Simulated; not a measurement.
# La4Zr2Se6, PBE: a self-consistent calculation at fixed positions

Program: an electronic-structure code (development build), plane waves with its own PAW datasets. The cell is a known structure type with other elements put in, then strained and with its atoms displaced. It was generated, and needn't be a real material.

## Input

Lengths are in Å, energies in eV and positions fractional. Keys for the starting density, mixing and convergence are left out.

```yaml
crystal:
  lattice:
    - [7.338165, -0.014678, -0.001053]
    - [3.68181, -6.191834, 0.023258]
    - [2.480528, 0.022249, -7.149213]
  atoms:
    - { symbol: La, position: [0.981756, 0.993834, 0.015336] }
    - { symbol: La, position: [0.150664, 0.679252, 0.516796] }
    - { symbol: La, position: [0.820152, 0.312136, 0.516689] }
    - { symbol: Zr, position: [0.656651, 0.648629, 0.982361] }
    - { symbol: Zr, position: [0.325138, 0.338959, 0.011445] }
    - { symbol: La, position: [0.482554, 0.006847, 0.50625] }
    - { symbol: Se, position: [0.925874, 0.633085, 0.225177] }
    - { symbol: Se, position: [0.437684, 0.632193, 0.790455] }
    - { symbol: Se, position: [0.050609, 0.368171, 0.782501] }
    - { symbol: Se, position: [0.522231, 0.375071, 0.237048] }
    - { symbol: Se, position: [0.29052, 0.01807, 0.239015] }
    - { symbol: Se, position: [0.715704, 0.985571, 0.798071] }
kpoints:
  mp_grid: { grid: [3, 3, 3], shift: [0.5, 0.0, 0.5] }
magnetization:
  spin_polarized: false
scf:
  occupations: { method: fermi_dirac }
  lower_state_search: "off"
hamiltonian:
  pseudopotentials: { kind: paw }
  xc: pbe
basis:
  ecutwfc: 420
```

## Result

- Free energy: -66201.1478 eV per cell, -5516.7623 eV per atom (its zero depends on the PAW datasets)
- Energy extrapolated to zero smearing: -66200.9765 eV per cell
- Valence electrons: 164
- k-points at the start of the run: 14
- Spin: not polarised

Electrons near each atom are the smooth valence density's integral over a sphere (radii in Å: La 1.40, Zr 1.40, Se 1.40). The spheres may overlap, only waves up to 11 Å⁻¹ are summed, and the values aren't ionic charges.

| Atom | Electrons |
|---|---|
| La 1 | 8.22 |
| La 2 | 8.22 |
| La 3 | 8.22 |
| Zr 4 | 10.02 |
| Zr 5 | 9.96 |
| La 6 | 8.23 |
| Se 7 | 15.12 |
| Se 8 | 15.23 |
| Se 9 | 15.16 |
| Se 10 | 15.18 |
| Se 11 | 15.18 |
| Se 12 | 15.17 |

Long-wave Fourier components of the smooth valence density, as its integral over the cell times exp(-iG·r), in electrons:

| h k l | d, Å | Re | Im |
|---|---|---|---|
| 0 0 1 | 7.149 | 18.5 | 0.59 |
| 0 1 0 | 6.184 | -11.8 | -0.45 |
| 1 1 0 | 6.064 | -9.85 | 2.09 |
| 1 0 0 | 6.031 | -9.23 | -1.15 |
| 1 0 1 | 5.451 | -13.1 | 4.66 |
| 1 1 1 | 5.447 | -1.86 | 4.54 |
| 0 1 -1 | 4.695 | -2.05 | 2.94 |
| 0 1 1 | 4.659 | -8.99 | 0.77 |
| 1 1 -1 | 4.088 | -4.93 | -1.34 |
| 1 0 -1 | 4.067 | 6.67 | 0.21 |
| 2 1 1 | 3.619 | -1.05 | -1.84 |
| 0 0 2 | 3.574 | -32.7 | 7.20 |
| 1 0 2 | 3.559 | -0.75 | -2.86 |
| 1 2 0 | 3.554 | -4.73 | 1.74 |

This state isn't known to be the ground state.
